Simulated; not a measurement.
# Sb3Ti2Re, r2SCAN: a self-consistent calculation at fixed positions

Program: an electronic-structure code (development build), plane waves with its own PAW datasets. The cell is a known structure type with other elements put in, at an estimated volume. It was generated, and needn't be a real material.

## Input

Lengths are in Å, energies in eV and positions fractional. Keys for the starting density, mixing and convergence are left out.

```yaml
crystal:
  lattice:
    - [3.965604, 0.0, 0.0]
    - [0.0, 3.965604, 0.0]
    - [0.0, 0.0, 8.736598]
  atoms:
    - { symbol: Sb, position: [0.0, 0.5, 0.3835] }
    - { symbol: Sb, position: [0.5, 0.0, 0.6165] }
    - { symbol: Ti, position: [0.0, 0.5, 0.7315] }
    - { symbol: Ti, position: [0.5, 0.0, 0.2685] }
    - { symbol: Sb, position: [0.5, 0.5, 0.0] }
    - { symbol: Re, position: [0.0, 0.0, 0.0] }
kpoints:
  mp_grid: { grid: [5, 5, 2], shift: [0.5, 0.5, 0.5] }
magnetization:
  spin_polarized: false
scf:
  occupations: { method: cold, width: 0.0397 }
  lower_state_search: "off"
hamiltonian:
  pseudopotentials: { kind: paw }
  xc: r2scan
basis:
  ecutwfc: 500
```

## Result

- Free energy: -35386.1804 eV per cell, -5897.6967 eV per atom (its zero depends on the PAW datasets)
- Energy extrapolated to zero smearing: -35386.1794 eV per cell
- Valence electrons: 84
- k-points at the start of the run: 6
- Spin: not polarised

Electrons near each atom are the smooth valence density's integral over a sphere (radii in Å: Sb 1.40, Ti 1.40, Re 1.40). The spheres may overlap, only waves up to 11 Å⁻¹ are summed, and the values aren't ionic charges.

| Atom | Electrons |
|---|---|
| Sb 1 | 13.10 |
| Sb 2 | 13.10 |
| Ti 3 | 10.60 |
| Ti 4 | 10.60 |
| Sb 5 | 13.24 |
| Re 6 | 13.43 |

Long-wave Fourier components of the smooth valence density, as its integral over the cell times exp(-iG·r), in electrons:

| h k l | d, Å | Re | Im |
|---|---|---|---|
| 0 0 1 | 8.737 | 4.49 | 0.00 |
| 0 0 2 | 4.368 | 7.01 | 0.00 |
| 0 1 0 | 3.966 | -0.20 | 0.00 |
| 1 0 0 | 3.966 | -0.20 | 0.00 |
| 0 1 1 | 3.611 | -0.35 | -2.75 |
| 0 1 -1 | 3.611 | -0.35 | 2.75 |
| 1 0 1 | 3.611 | -0.35 | 2.75 |
| 1 0 -1 | 3.611 | -0.35 | -2.75 |
| 0 1 2 | 2.936 | -0.73 | -14.1 |
| 0 1 -2 | 2.936 | -0.73 | 14.1 |
| 1 0 2 | 2.936 | -0.73 | 14.1 |
| 1 0 -2 | 2.936 | -0.73 | -14.1 |
| 0 0 3 | 2.912 | 31.4 | 0.00 |
| 1 1 0 | 2.804 | -14.4 | 0.00 |

This state isn't known to be the ground state.
